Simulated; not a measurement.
# Hf20Sn12, r2SCAN: a self-consistent calculation at fixed positions

Program: an electronic-structure code (development build), plane waves with its own PAW datasets. The cell is strained, with displaced atoms. It was generated, and needn't be a real material.

## Input

Lengths are in Å, energies in eV and positions fractional. Keys for the starting density, mixing and convergence are left out.

```yaml
crystal:
  lattice:
    - [8.673882, 0.261668, 0.351302]
    - [-3.86654, 7.470255, 6.143295]
    - [4.354118, -7.164492, 6.11302]
  atoms:
    - { symbol: Hf, position: [0.304427, 0.795747, 0.157673] }
    - { symbol: Hf, position: [0.36185, 0.328876, 0.664992] }
    - { symbol: Hf, position: [0.640549, 0.399879, 0.101922] }
    - { symbol: Hf, position: [0.639174, 0.904674, 0.586055] }
    - { symbol: Hf, position: [0.693289, 0.664979, 0.304237] }
    - { symbol: Hf, position: [0.642189, 0.183373, 0.836817] }
    - { symbol: Hf, position: [0.345008, 0.103989, 0.428183] }
    - { symbol: Hf, position: [0.345548, 0.577143, 0.900387] }
    - { symbol: Sn, position: [0.592241, 0.109924, 0.109071] }
    - { symbol: Sn, position: [0.596573, 0.632482, 0.587333] }
    - { symbol: Sn, position: [0.597998, 0.675177, 0.077044] }
    - { symbol: Sn, position: [0.639929, 0.206615, 0.586379] }
    - { symbol: Sn, position: [0.005766, 0.9488, 0.308976] }
    - { symbol: Sn, position: [0.009137, 0.422559, 0.838716] }
    - { symbol: Sn, position: [0.401731, 0.34046, 0.36507] }
    - { symbol: Sn, position: [0.355967, 0.881804, 0.891945] }
    - { symbol: Sn, position: [0.376801, 0.836897, 0.425065] }
    - { symbol: Sn, position: [0.444748, 0.342506, 0.907763] }
    - { symbol: Sn, position: [0.964819, 0.557365, 0.197697] }
    - { symbol: Sn, position: [0.005167, 0.065252, 0.646224] }
    - { symbol: Hf, position: [0.256771, 0.131609, 0.108508] }
    - { symbol: Hf, position: [0.232597, 0.60275, 0.618371] }
    - { symbol: Hf, position: [0.244837, 0.516967, 0.246586] }
    - { symbol: Hf, position: [0.231458, 0.972432, 0.748299] }
    - { symbol: Hf, position: [0.009117, 0.239521, 0.009801] }
    - { symbol: Hf, position: [0.979936, 0.731322, 0.547019] }
    - { symbol: Hf, position: [0.785886, 0.394752, 0.376943] }
    - { symbol: Hf, position: [0.820004, 0.847562, 0.826956] }
    - { symbol: Hf, position: [0.72098, 0.028261, 0.255477] }
    - { symbol: Hf, position: [0.756944, 0.523691, 0.702833] }
    - { symbol: Hf, position: [0.949376, 0.245958, 0.506748] }
    - { symbol: Hf, position: [0.962007, 0.762789, 0.007061] }
kpoints:
  mp_grid: { grid: [3, 2, 2], shift: [0.0, 0.0, 0.5] }
magnetization:
  spin_polarized: false
scf:
  occupations: { method: fermi_dirac, width: 0.1484 }
  lower_state_search: "off"
hamiltonian:
  pseudopotentials: { kind: paw }
  xc: r2scan
basis:
  ecutwfc: 500
```

## Result

- Free energy: -387123.2308 eV per cell, -12097.6010 eV per atom (its zero depends on the PAW datasets)
- Energy extrapolated to zero smearing: -387122.3026 eV per cell
- Valence electrons: 688
- k-points at the start of the run: 6
- Spin: not polarised

Electrons near each atom are the smooth valence density's integral over a sphere (radii in Å: Hf 1.40, Sn 1.40). The spheres may overlap, only waves up to 11 Å⁻¹ are summed, and the values aren't ionic charges.

| Atom | Electrons |
|---|---|
| Hf 1 | 23.90 |
| Hf 2 | 24.00 |
| Hf 3 | 23.99 |
| Hf 4 | 23.82 |
| Hf 5 | 24.05 |
| Hf 6 | 24.10 |
| Hf 7 | 24.07 |
| Hf 8 | 23.91 |
| Sn 9 | 12.49 |
| Sn 10 | 12.58 |
| Sn 11 | 12.48 |
| Sn 12 | 12.80 |
| Sn 13 | 12.33 |
| Sn 14 | 12.33 |
| Sn 15 | 12.52 |
| Sn 16 | 12.47 |
| Sn 17 | 12.42 |
| Sn 18 | 12.65 |
| Sn 19 | 12.63 |
| Sn 20 | 12.38 |
| Hf 21 | 23.75 |
| Hf 22 | 23.64 |
| Hf 23 | 23.71 |
| Hf 24 | 23.78 |
| Hf 25 | 23.62 |
| Hf 26 | 23.95 |
| Hf 27 | 23.90 |
| Hf 28 | 23.88 |
| Hf 29 | 23.76 |
| Hf 30 | 23.91 |
| Hf 31 | 23.95 |
| Hf 32 | 23.74 |

Long-wave Fourier components of the smooth valence density, as its integral over the cell times exp(-iG·r), in electrons:

| h k l | d, Å | Re | Im |
|---|---|---|---|
| 0 1 0 | 9.663 | -14.8 | 0.15 |
| 0 0 1 | 9.227 | -11.4 | 6.24 |
| 1 0 0 | 7.665 | -21.6 | 11.5 |
| 0 1 -1 | 7.432 | -3.71 | -4.29 |
| 1 0 1 | 7.330 | 1.45 | -14.6 |
| 1 -1 1 | 7.291 | 11.1 | 14.1 |
| 1 -1 0 | 6.809 | 0.62 | -35.3 |
| 0 1 1 | 6.108 | -5.61 | 6.76 |
| 1 1 0 | 5.432 | 8.21 | 12.6 |
| 1 0 -1 | 5.069 | -8.66 | -27.7 |
| 1 -1 2 | 5.029 | -9.92 | 0.15 |
| 1 1 1 | 5.010 | -2.88 | 17.1 |
| 1 -2 1 | 4.973 | 16.0 | -32.7 |
| 0 2 0 | 4.831 | -20.8 | -16.1 |

This state isn't known to be the ground state.
